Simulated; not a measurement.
# Hg3Si, a composed functional: a self-consistent calculation at fixed positions

Program: an electronic-structure code (development build), plane waves with its own PAW datasets. The cell is a known structure type with other elements put in, then strained and with its atoms displaced. It was generated, and needn't be a real material.

## Input

Lengths are in Å, energies in eV and positions fractional. Keys for the starting density, mixing and convergence are left out.

```yaml
crystal:
  lattice:
    - [4.460927, -0.005518, -0.008604]
    - [-0.005518, 4.406696, 0.020535]
    - [-0.008604, 0.020535, 4.391844]
  atoms:
    - { symbol: Hg, position: [0.01014, 0.48706, 0.456495] }
    - { symbol: Hg, position: [0.525812, 0.027493, 0.448918] }
    - { symbol: Hg, position: [0.474066, 0.451095, 0.061312] }
    - { symbol: Si, position: [0.023443, 0.053892, 0.90813] }
kpoints:
  mp_grid: { grid: [3, 3, 3], shift: [0, 0, 0] }
magnetization:
  spin_polarized: false
scf:
  occupations: { method: fermi_dirac }
hamiltonian:
  pseudopotentials: { kind: paw }
  xc:
    exchange: hjs_pbesol
    correlation: pbesol
    exx: { coeff: 0.245, omega: 0.171 }
basis:
  ecutwfc: 420
```

## Result

The hybrid ran on the mesh above. Its free energy and density were then corrected to a 4×4×4 mesh, by adding the change that a PBEsol run showed between the two meshes.

- Free energy: -41747.4371 eV per cell, -10436.8593 eV per atom (its zero depends on the PAW datasets)
- Valence electrons: 64
- k-points at the start of the run: 14
- Spin: not polarised

Electrons near each atom are the smooth valence density's integral over a sphere (radii in Å: Hg 1.40, Si 1.40). The spheres may overlap, only waves up to 11 Å⁻¹ are summed, and the values aren't ionic charges.

| Atom | Electrons |
|---|---|
| Hg 1 | 18.63 |
| Hg 2 | 18.68 |
| Hg 3 | 18.72 |
| Si 4 | 2.87 |

Long-wave Fourier components of the smooth valence density, as its integral over the cell times exp(-iG·r), in electrons:

| h k l | d, Å | Re | Im |
|---|---|---|---|
| 1 0 0 | 4.461 | -13.4 | -1.34 |
| 0 1 0 | 4.407 | -13.3 | -9.47 |
| 0 0 1 | 4.392 | -13.8 | -14.0 |
| 1 -1 0 | 3.139 | -11.9 | 0.08 |
| 1 0 -1 | 3.136 | -10.9 | -9.25 |
| 1 1 0 | 3.131 | -12.7 | 9.38 |
| 0 1 1 | 3.125 | -12.5 | 3.85 |
| 1 0 1 | 3.123 | -11.4 | 2.66 |
| 0 1 -1 | 3.096 | -7.89 | -5.38 |
| 1 -1 -1 | 2.565 | 31.0 | -5.29 |
| 1 1 1 | 2.554 | 32.1 | 3.90 |
| 1 1 -1 | 2.545 | 26.0 | -1.52 |
| 1 -1 1 | 2.542 | 30.2 | -0.25 |
| 2 0 0 | 2.230 | 26.4 | -1.19 |

This state isn't known to be the ground state.
